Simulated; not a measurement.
# O4Se2Yb3, PBE: a self-consistent calculation at fixed positions

Program: an electronic-structure code (development build), plane waves with its own PAW datasets. The cell is disordered. It was generated, and needn't be a real material.

## Input

Lengths are in Å, energies in eV and positions fractional. Keys for the starting density, mixing and convergence are left out.

```yaml
crystal:
  lattice:
    - [4.849402, -0.465058, -0.832333]
    - [-0.133958, 4.587663, -0.491353]
    - [0.532924, 1.530245, 6.100962]
  atoms:
    - { symbol: O, position: [0.873691, 0.563652, 0.545516] }
    - { symbol: O, position: [0.220935, 0.7767, 0.03756] }
    - { symbol: O, position: [0.053842, 0.794446, 0.725885] }
    - { symbol: O, position: [0.884586, 0.846807, 0.971629] }
    - { symbol: Se, position: [0.574862, 0.566458, 0.094103] }
    - { symbol: Se, position: [0.53478, 0.04912, 0.163088] }
    - { symbol: Yb, position: [0.167533, 0.288126, 0.832576] }
    - { symbol: Yb, position: [0.069696, 0.176338, 0.337538] }
    - { symbol: Yb, position: [0.581581, 0.925511, 0.635651] }
kpoints:
  mp_grid: { grid: [4, 4, 3], shift: [0.5, 0.0, 0.5] }
magnetization:
  spin_polarized: false
scf:
  occupations: { method: fermi_dirac }
  lower_state_search: "off"
hamiltonian:
  pseudopotentials: { kind: paw }
  xc: pbe
basis:
  ecutwfc: 420
```

## Result

- Free energy: -54585.5235 eV per cell, -6065.0582 eV per atom (its zero depends on the PAW datasets)
- Energy extrapolated to zero smearing: -54585.3920 eV per cell
- Valence electrons: 128
- k-points at the start of the run: 24
- Spin: not polarised

Electrons near each atom are the smooth valence density's integral over a sphere (radii in Å: O 0.95, Se 1.40, Yb 1.40). The spheres may overlap, only waves up to 11 Å⁻¹ are summed, and the values aren't ionic charges.

| Atom | Electrons |
|---|---|
| O 1 | 5.47 |
| O 2 | 5.61 |
| O 3 | 5.53 |
| O 4 | 5.60 |
| Se 5 | 15.46 |
| Se 6 | 15.54 |
| Yb 7 | 22.19 |
| Yb 8 | 22.11 |
| Yb 9 | 22.09 |

Long-wave Fourier components of the smooth valence density, as its integral over the cell times exp(-iG·r), in electrons:

| h k l | d, Å | Re | Im |
|---|---|---|---|
| 0 0 1 | 6.229 | 9.37 | 3.00 |
| 1 0 0 | 4.896 | -0.85 | -6.79 |
| 0 1 0 | 4.554 | 22.8 | -10.2 |
| 1 0 -1 | 4.029 | -13.7 | -12.8 |
| 0 1 1 | 3.920 | -23.2 | 0.70 |
| 1 0 1 | 3.691 | -3.65 | -4.46 |
| 1 -1 0 | 3.498 | 15.3 | 24.3 |
| 0 1 -1 | 3.473 | -2.55 | 4.26 |
| 1 -1 -1 | 3.284 | 18.6 | -4.51 |
| 1 1 0 | 3.192 | -33.2 | -17.4 |
| 0 0 2 | 3.114 | -11.7 | -11.5 |
| 1 1 1 | 2.876 | -3.34 | -14.2 |
| 1 -1 1 | 2.859 | 3.08 | -10.4 |
| 1 1 -1 | 2.807 | 24.3 | 28.2 |

This state isn't known to be the ground state.
